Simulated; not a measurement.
# AgCd, PBE with spin-orbit coupling: a self-consistent calculation at fixed positions

Program: an electronic-structure code (development build), plane waves with its own PAW datasets. The cell matches entry 9008796 of the Crystallography Open Database, at 1.022 times its volume per atom.

## Input

Lengths are in Å, energies in eV and positions fractional. Keys for the starting density, mixing and convergence are left out.

```yaml
crystal:
  lattice:
    - [3.35427187, 0.0, 0.0]
    - [0.0, 3.35427187, 0.0]
    - [0.0, 0.0, 3.35427187]
  atoms:
    - { symbol: Ag, position: [0.0, 0.0, 0.0] }
    - { symbol: Cd, position: [0.5, 0.5, 0.5] }
kpoints:
  mp_grid: { grid: [5, 5, 5], shift: [0.0, 0.0, 0.0] }
magnetization:
  noncollinear: true
  spin_orbit: true
scf:
  occupations: { method: fermi_dirac }
hamiltonian:
  pseudopotentials: { kind: paw_fr }
  xc: pbe
basis:
  ecutwfc: 420
```

## Result

- Free energy: -15850.2005 eV per cell, -7925.1002 eV per atom (its zero depends on the PAW datasets)
- Energy extrapolated to zero smearing: -15850.1936 eV per cell
- Valence electrons: 39
- k-points at the start of the run: 10
- Spin: spinor wavefunctions, with every site's spin moment under 0.01 μB

Electrons near each atom are the smooth valence density's integral over a sphere (radii in Å: Ag 1.40, Cd 1.40). The spheres may overlap, only waves up to 11 Å⁻¹ are summed, and the values aren't ionic charges.

| Atom | Electrons |
|---|---|
| Ag 1 | 18.07 |
| Cd 2 | 18.77 |

Long-wave Fourier components of the smooth valence density, as its integral over the cell times exp(-iG·r), in electrons:

| h k l | d, Å | Re | Im |
|---|---|---|---|
| 0 0 1 | 3.354 | -0.81 | 0.00 |
| 0 1 0 | 3.354 | -0.81 | 0.00 |
| 1 0 0 | 3.354 | -0.81 | 0.00 |
| 0 1 1 | 2.372 | 21.3 | 0.00 |
| 0 1 -1 | 2.372 | 21.3 | 0.00 |
| 1 0 1 | 2.372 | 21.3 | 0.00 |
| 1 0 -1 | 2.372 | 21.3 | 0.00 |
| 1 1 0 | 2.372 | 21.3 | 0.00 |
| 1 -1 0 | 2.372 | 21.3 | 0.00 |
| 1 1 1 | 1.937 | -0.89 | 0.00 |
| 1 1 -1 | 1.937 | -0.89 | 0.00 |
| 1 -1 1 | 1.937 | -0.89 | 0.00 |
| 1 -1 -1 | 1.937 | -0.89 | 0.00 |
| 0 0 2 | 1.677 | 13.5 | 0.00 |

This state isn't known to be the ground state.
